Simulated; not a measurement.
# Y4Pd4Pb2, a composed functional: a self-consistent calculation at fixed positions

Program: an electronic-structure code (development build), plane waves with its own PAW datasets. The cell is a known structure type with other elements put in, then strained and with its atoms displaced. It was generated, and needn't be a real material.

## Input

Lengths are in Å, energies in eV and positions fractional. Keys for the starting density, mixing and convergence are left out.

```yaml
crystal:
  lattice:
    - [7.708561, -0.088904, 0.121186]
    - [-0.088904, 7.926082, 0.170527]
    - [0.057671, 0.081152, 3.590641]
  atoms:
    - { symbol: "Y", position: [0.170233, 0.690864, 0.463802] }
    - { symbol: "Y", position: [0.335369, 0.142662, 0.461054] }
    - { symbol: "Y", position: [0.822867, 0.348805, 0.538228] }
    - { symbol: "Y", position: [0.652832, 0.816539, 0.407873] }
    - { symbol: Pd, position: [0.369451, 0.860008, 0.035364] }
    - { symbol: Pd, position: [0.134132, 0.395381, 0.966127] }
    - { symbol: Pd, position: [0.670663, 0.125302, 0.142172] }
    - { symbol: Pd, position: [0.898319, 0.641171, 0.022599] }
    - { symbol: Pb, position: [0.991378, 0.015982, 0.080407] }
    - { symbol: Pb, position: [0.469517, 0.514251, 0.022924] }
kpoints:
  mp_grid: { grid: [3, 3, 5], shift: [0.0, 0.5, 0.5] }
magnetization:
  spin_polarized: false
scf:
  occupations: { method: fermi_dirac }
  lower_state_search: "off"
hamiltonian:
  pseudopotentials: { kind: paw }
  xc: { exchange: rpbe, correlation: pbe }
basis:
  ecutwfc: 420
```

## Result

- Free energy: -67193.0745 eV per cell, -6719.3075 eV per atom (its zero depends on the PAW datasets)
- Energy extrapolated to zero smearing: -67192.9981 eV per cell
- Valence electrons: 144
- k-points at the start of the run: 23
- Spin: not polarised

Electrons near each atom are the smooth valence density's integral over a sphere (radii in Å: Y 1.40, Pd 1.40, Pb 1.40). The spheres may overlap, only waves up to 11 Å⁻¹ are summed, and the values aren't ionic charges.

| Atom | Electrons |
|---|---|
| Y 1 | 9.13 |
| Y 2 | 8.89 |
| Y 3 | 8.94 |
| Y 4 | 9.06 |
| Pd 5 | 17.59 |
| Pd 6 | 17.37 |
| Pd 7 | 17.51 |
| Pd 8 | 17.44 |
| Pb 9 | 12.16 |
| Pb 10 | 12.17 |

Long-wave Fourier components of the smooth valence density, as its integral over the cell times exp(-iG·r), in electrons:

| h k l | d, Å | Re | Im |
|---|---|---|---|
| 0 1 0 | 7.918 | -0.56 | 6.11 |
| 1 0 0 | 7.704 | 3.86 | -1.96 |
| 1 -1 0 | 5.589 | -20.0 | 7.13 |
| 1 1 0 | 5.457 | -8.79 | 3.14 |
| 0 2 0 | 3.959 | 3.48 | -3.81 |
| 2 0 0 | 3.852 | -1.18 | 5.35 |
| 0 0 1 | 3.587 | 40.0 | -22.9 |
| 1 -2 0 | 3.556 | -18.0 | 0.07 |
| 2 -1 0 | 3.497 | 11.7 | -7.60 |
| 1 2 0 | 3.488 | 21.7 | -7.02 |
| 2 1 0 | 3.432 | -22.6 | 8.92 |
| 0 1 1 | 3.323 | -3.24 | -9.79 |
| 1 0 1 | 3.293 | 14.3 | 2.41 |
| 0 1 -1 | 3.214 | -7.30 | 19.8 |

This state isn't known to be the ground state.
